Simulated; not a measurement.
# CeO2Rb, a composed functional: a self-consistent calculation at fixed positions

Program: an electronic-structure code (development build), plane waves with its own PAW datasets. The cell is a known structure type with other elements put in, then strained and with its atoms displaced. It was generated, and needn't be a real material.

## Input

Lengths are in Å, energies in eV and positions fractional. Keys for the starting density, mixing and convergence are left out.

```yaml
crystal:
  lattice:
    - [3.586864, -0.000968, 0.009634]
    - [-1.79427, 3.107093, -0.017836]
    - [0.018564, -2.099166, 6.472655]
  atoms:
    - { symbol: Ce, position: [0.4906, 0.983233, 0.505043], spin: 1.0 }
    - { symbol: O, position: [0.202612, 0.437419, 0.66951] }
    - { symbol: O, position: [0.772893, 0.555124, 0.332444] }
    - { symbol: Rb, position: [0.003379, 0.998749, 0.001464] }
kpoints:
  mp_grid: { grid: [6, 6, 3], shift: [0, 0, 0] }
magnetization:
  spin_polarized: true
scf:
  occupations: { method: fermi_dirac }
hamiltonian:
  pseudopotentials: { kind: paw }
  xc:
    exchange: pbe
    correlation: pbe
    exx: { coeff: 0.448, omega: 0.131 }
basis:
  ecutwfc: 420
```

## Result

- Free energy: -10993.8011 eV per cell, -2748.4503 eV per atom (its zero depends on the PAW datasets)
- Energy extrapolated to zero smearing: -10993.8011 eV per cell
- Valence electrons: 33
- k-points at the start of the run: 56
- Spin: collinear
- Total spin moment of the cell: about 1.0 μB

Electrons near each atom are the smooth valence density's integral over a sphere (radii in Å: Ce 1.40, O 0.95, Rb 1.40). The spheres may overlap, only waves up to 11 Å⁻¹ are summed, and the values aren't ionic charges. The spin moments are the program's own, from other spheres that don't overlap.

| Atom | Electrons | Spin moment, μB |
|---|---|---|
| Ce 1 | 9.51 | 0.92 |
| O 2 | 5.77 | -0.01 |
| O 3 | 5.76 | -0.01 |
| Rb 4 | 7.51 | 0.00 |

Long-wave Fourier components of the smooth valence density, as its integral over the cell times exp(-iG·r), in electrons:

| h k l | d, Å | Re | Im |
|---|---|---|---|
| 0 0 1 | 6.464 | -7.92 | 0.26 |
| 0 0 2 | 3.232 | 4.63 | -0.35 |
| 0 1 -1 | 3.071 | 0.88 | -0.55 |
| 1 0 0 | 3.067 | 1.58 | -0.21 |
| 1 -1 0 | 3.064 | 0.90 | 0.17 |
| 1 -1 1 | 2.967 | 0.03 | -0.92 |
| 1 0 -1 | 2.957 | -0.18 | -0.37 |
| 0 1 0 | 2.951 | 0.00 | 0.31 |
| 0 1 -2 | 2.626 | 13.8 | 0.94 |
| 1 0 1 | 2.616 | 13.3 | 0.44 |
| 1 -1 -1 | 2.605 | 13.6 | 0.28 |
| 1 -1 2 | 2.436 | 5.87 | 0.44 |
| 1 0 -2 | 2.424 | 5.47 | 0.11 |
| 0 1 1 | 2.415 | 5.87 | -0.12 |

This state isn't known to be the ground state. An open f shell has many self-consistent states, and a run often ends in a higher one.
